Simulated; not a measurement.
# CuMg2Pr, PBE: a self-consistent calculation at fixed positions

Program: an electronic-structure code (development build), plane waves with its own PAW datasets. The cell is a known structure type with other elements put in, then strained and with its atoms displaced. It was generated, and needn't be a real material.

## Input

Lengths are in Å, energies in eV and positions fractional. Keys for the starting density, mixing and convergence are left out.

```yaml
crystal:
  lattice:
    - [0.018352, 3.418519, 3.472499]
    - [3.471085, 0.029531, 3.46132]
    - [3.488049, 3.424304, 0.012567]
  atoms:
    - { symbol: Cu, position: [0.01081, 0.985972, 0.970943] }
    - { symbol: Mg, position: [0.263964, 0.233765, 0.239961] }
    - { symbol: Mg, position: [0.75498, 0.762137, 0.740443] }
    - { symbol: Pr, position: [0.510068, 0.537932, 0.486955] }
kpoints:
  mp_grid: { grid: [5, 5, 5], shift: [0.0, 0.5, 0.0] }
magnetization:
  spin_polarized: false
scf:
  occupations: { method: fermi_dirac }
  lower_state_search: "off"
hamiltonian:
  pseudopotentials: { kind: paw }
  xc: pbe
basis:
  ecutwfc: 420
```

## Result

- Free energy: -17406.2350 eV per cell, -4351.5587 eV per atom (its zero depends on the PAW datasets)
- Energy extrapolated to zero smearing: -17405.9910 eV per cell
- Valence electrons: 52
- k-points at the start of the run: 63
- Spin: not polarised

Electrons near each atom are the smooth valence density's integral over a sphere (radii in Å: Cu 1.40, Mg 1.40, Pr 1.40). The spheres may overlap, only waves up to 11 Å⁻¹ are summed, and the values aren't ionic charges.

| Atom | Electrons |
|---|---|
| Cu 1 | 18.32 |
| Mg 2 | 9.09 |
| Mg 3 | 9.09 |
| Pr 4 | 10.59 |

Long-wave Fourier components of the smooth valence density, as its integral over the cell times exp(-iG·r), in electrons:

| h k l | d, Å | Re | Im |
|---|---|---|---|
| 1 1 1 | 4.002 | 7.33 | 4.99 |
| 0 0 1 | 3.982 | 8.26 | 2.32 |
| 1 0 0 | 3.974 | 8.02 | -0.59 |
| 0 1 0 | 3.956 | 10.1 | 3.29 |
| 0 1 1 | 3.470 | 6.52 | 1.97 |
| 1 1 0 | 3.461 | 6.78 | -0.98 |
| 1 0 1 | 3.406 | 6.83 | 1.86 |
| 1 2 1 | 2.451 | 28.7 | 2.35 |
| 1 0 -1 | 2.450 | 29.3 | -5.35 |
| 1 1 2 | 2.443 | 28.7 | 5.33 |
| 2 1 1 | 2.436 | 29.4 | 0.09 |
| 0 1 -1 | 2.419 | 29.2 | -3.05 |
| 1 -1 0 | 2.419 | 29.2 | -2.25 |
| 1 2 2 | 2.096 | 9.59 | 6.55 |

This state isn't known to be the ground state.
